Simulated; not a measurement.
# SnH4, BLYP: a self-consistent calculation at fixed positions

Program: an electronic-structure code (development build), plane waves with its own PAW datasets. The system is an isolated atom, molecule or cluster in a periodic box.

## Input

Lengths are in Å, energies in eV and positions fractional. Keys for the starting density, mixing and convergence are left out.

```yaml
crystal:
  lattice:
    - [10.119172, 0.0, 0.0]
    - [0.0, 10.04083, 0.0]
    - [0.0, 0.0, 10.338386]
  atoms:
    - { symbol: Sn, position: [0.535839902, 0.548253848, 0.486530489] }
    - { symbol: H, position: [0.62556801, 0.622646548, 0.366492568] }
    - { symbol: H, position: [0.607975072, 0.577234044, 0.633507432] }
    - { symbol: H, position: [0.37443199, 0.604793146, 0.492213115] }
    - { symbol: H, position: [0.534680352, 0.377353452, 0.45986741] }
kpoints:
  mp_grid: { grid: [1, 1, 1], shift: [0.0, 0.0, 0.0] }
magnetization:
  spin_polarized: false
scf:
  occupations: { method: fermi_dirac }
  lower_state_search: "off"
hamiltonian:
  pseudopotentials: { kind: paw }
  xc: blyp
basis:
  ecutwfc: 420
```

## Result

- Free energy: -6103.0944 eV per cell, -1220.6189 eV per atom (its zero depends on the PAW datasets)
- Energy extrapolated to zero smearing: -6103.0944 eV per cell
- Valence electrons: 18
- k-points at the start of the run: 1
- Spin: not polarised

Electrons near each atom are the smooth valence density's integral over a sphere (radii in Å: Sn 1.40, H 0.66). The spheres may overlap, only waves up to 11 Å⁻¹ are summed, and the values aren't ionic charges.

| Atom | Electrons |
|---|---|
| Sn 1 | 12.55 |
| H 2 | 0.66 |
| H 3 | 0.66 |
| H 4 | 0.65 |
| H 5 | 0.65 |

Long-wave Fourier components of the smooth valence density, as its integral over the cell times exp(-iG·r), in electrons:

| h k l | d, Å | Re | Im |
|---|---|---|---|
| 0 0 1 | 10.338 | -16.3 | -1.40 |
| 1 0 0 | 10.119 | -15.9 | 3.76 |
| 0 1 0 | 10.041 | -15.5 | 4.97 |
| 1 0 1 | 7.232 | 14.9 | -1.88 |
| 1 0 -1 | 7.232 | 14.2 | -4.35 |
| 0 1 1 | 7.203 | 14.5 | -3.27 |
| 0 1 -1 | 7.203 | 13.9 | -5.43 |
| 1 1 0 | 7.128 | 12.8 | -7.42 |
| 1 -1 0 | 7.128 | 14.8 | 0.89 |
| 1 1 1 | 5.868 | -12.5 | 5.63 |
| 1 1 -1 | 5.868 | -11.6 | 7.28 |
| 1 -1 1 | 5.868 | -13.4 | -2.07 |
| 1 -1 -1 | 5.868 | -13.5 | 0.19 |
| 0 0 2 | 5.169 | 12.5 | 2.42 |

This state isn't known to be the ground state.
